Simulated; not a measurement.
# Au2Li4Sb2, PBE: a self-consistent calculation at fixed positions

Program: an electronic-structure code (development build), plane waves with its own PAW datasets. The cell is disordered. It was generated, and needn't be a real material.

## Input

Lengths are in Å, energies in eV and positions fractional. Keys for the starting density, mixing and convergence are left out.

```yaml
crystal:
  lattice:
    - [4.831679, -0.446445, -0.521208]
    - [1.036997, 5.025095, 0.066703]
    - [-0.856146, -0.660056, 5.518273]
  atoms:
    - { symbol: Au, position: [0.402811, 0.269222, 0.475334] }
    - { symbol: Au, position: [0.207709, 0.777998, 0.300749] }
    - { symbol: Li, position: [0.106187, 0.571682, 0.739925] }
    - { symbol: Li, position: [0.742133, 0.847592, 0.451146] }
    - { symbol: Sb, position: [0.848145, 0.287163, 0.289498] }
    - { symbol: Sb, position: [0.715591, 0.669949, 0.990239] }
    - { symbol: Li, position: [0.38712, 0.105305, 0.002293] }
    - { symbol: Li, position: [0.858044, 0.187435, 0.824672] }
kpoints:
  mp_grid: { grid: [4, 4, 4], shift: [0.0, 0.0, 0.0] }
magnetization:
  spin_polarized: false
scf:
  occupations: { method: fermi_dirac }
  lower_state_search: "off"
hamiltonian:
  pseudopotentials: { kind: paw }
  xc: pbe
basis:
  ecutwfc: 420
```

## Result

- Free energy: -40087.0580 eV per cell, -5010.8823 eV per atom (its zero depends on the PAW datasets)
- Energy extrapolated to zero smearing: -40087.0165 eV per cell
- Valence electrons: 80
- k-points at the start of the run: 36
- Spin: not polarised

Electrons near each atom are the smooth valence density's integral over a sphere (radii in Å: Au 1.40, Li 1.40, Sb 1.40). The spheres may overlap, only waves up to 11 Å⁻¹ are summed, and the values aren't ionic charges.

| Atom | Electrons |
|---|---|
| Au 1 | 18.00 |
| Au 2 | 17.92 |
| Li 3 | 2.89 |
| Li 4 | 3.14 |
| Sb 5 | 13.36 |
| Sb 6 | 13.32 |
| Li 7 | 2.87 |
| Li 8 | 2.96 |

Long-wave Fourier components of the smooth valence density, as the integral over the cell of the density times exp(-iG·r), in electrons:

| h k l | d, Å | Re | Im |
|---|---|---|---|
| 0 0 1 | 5.419 | -10.7 | -25.3 |
| 0 1 0 | 5.070 | -5.76 | -1.91 |
| 1 0 0 | 4.717 | -3.04 | -1.43 |
| 1 0 -1 | 4.058 | 11.6 | 23.6 |
| 0 1 -1 | 3.924 | -4.43 | 19.2 |
| 1 1 0 | 3.599 | 3.38 | 1.01 |
| 0 1 1 | 3.514 | -0.80 | 14.7 |
| 1 1 -1 | 3.431 | -1.63 | -1.07 |
| 1 -1 0 | 3.324 | -4.57 | -12.6 |
| 1 0 1 | 3.206 | -0.46 | 11.5 |
| 1 -1 -1 | 2.958 | 8.14 | -9.45 |
| 1 -1 1 | 2.723 | -0.20 | 17.1 |
| 0 0 2 | 2.709 | 2.92 | 16.4 |
| 1 1 1 | 2.696 | -9.28 | -28.1 |

This state isn't known to be the ground state.
